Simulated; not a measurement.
# YGa2I2, PBE: a self-consistent calculation at fixed positions

Program: an electronic-structure code (development build), plane waves with its own PAW datasets. The cell is a known structure type with other elements put in, then strained and with its atoms displaced. It was generated, and needn't be a real material.

## Input

Lengths are in Å, energies in eV and positions fractional. Keys for the starting density, mixing and convergence are left out.

```yaml
crystal:
  lattice:
    - [0.020688, 4.822136, -0.005385]
    - [4.874965, 0.020688, 0.015592]
    - [2.429558, 2.427721, -5.666638]
  atoms:
    - { symbol: "Y", position: [0.013718, 0.016507, 0.97825] }
    - { symbol: Ga, position: [0.737737, 0.258521, 0.502974] }
    - { symbol: Ga, position: [0.289781, 0.757997, 0.474077] }
    - { symbol: I, position: [0.366397, 0.364577, 0.255013] }
    - { symbol: I, position: [0.596663, 0.633114, 0.748086] }
kpoints:
  mp_grid: { grid: [4, 4, 3], shift: [0.0, 0.0, 0.5] }
magnetization:
  spin_polarized: false
scf:
  occupations: { method: fermi_dirac }
  lower_state_search: "off"
hamiltonian:
  pseudopotentials: { kind: paw }
  xc: pbe
basis:
  ecutwfc: 420
```

## Result

- Free energy: -26437.3459 eV per cell, -5287.4692 eV per atom (its zero depends on the PAW datasets)
- Energy extrapolated to zero smearing: -26437.2787 eV per cell
- Valence electrons: 71
- k-points at the start of the run: 26
- Spin: not polarised

Electrons near each atom are the smooth valence density's integral over a sphere (radii in Å: Y 1.40, Ga 1.40, I 1.40). The spheres may overlap, only waves up to 11 Å⁻¹ are summed, and the values aren't ionic charges.

| Atom | Electrons |
|---|---|
| Y 1 | 8.70 |
| Ga 2 | 11.98 |
| Ga 3 | 12.01 |
| I 4 | 15.17 |
| I 5 | 15.18 |

Long-wave Fourier components of the smooth valence density, as its integral over the cell times exp(-iG·r), in electrons:

| h k l | d, Å | Re | Im |
|---|---|---|---|
| 0 0 1 | 5.672 | -15.2 | -0.50 |
| 0 1 0 | 4.489 | -10.1 | -0.88 |
| 0 1 1 | 4.468 | -9.78 | 0.32 |
| 1 0 1 | 4.441 | -7.86 | -1.43 |
| 1 0 0 | 4.434 | -15.6 | -2.58 |
| 1 1 1 | 3.443 | 8.82 | 3.51 |
| 1 -1 0 | 3.414 | 8.78 | 3.17 |
| 0 1 -1 | 2.997 | 18.7 | -0.77 |
| 1 0 2 | 2.979 | 20.8 | 2.43 |
| 0 1 2 | 2.978 | 15.7 | 0.39 |
| 1 0 -1 | 2.972 | 22.8 | -0.16 |
| 1 1 0 | 2.947 | 22.6 | -3.38 |
| 1 1 2 | 2.939 | 22.0 | 0.43 |
| 1 -1 1 | 2.933 | 20.0 | 1.16 |

This state isn't known to be the ground state.
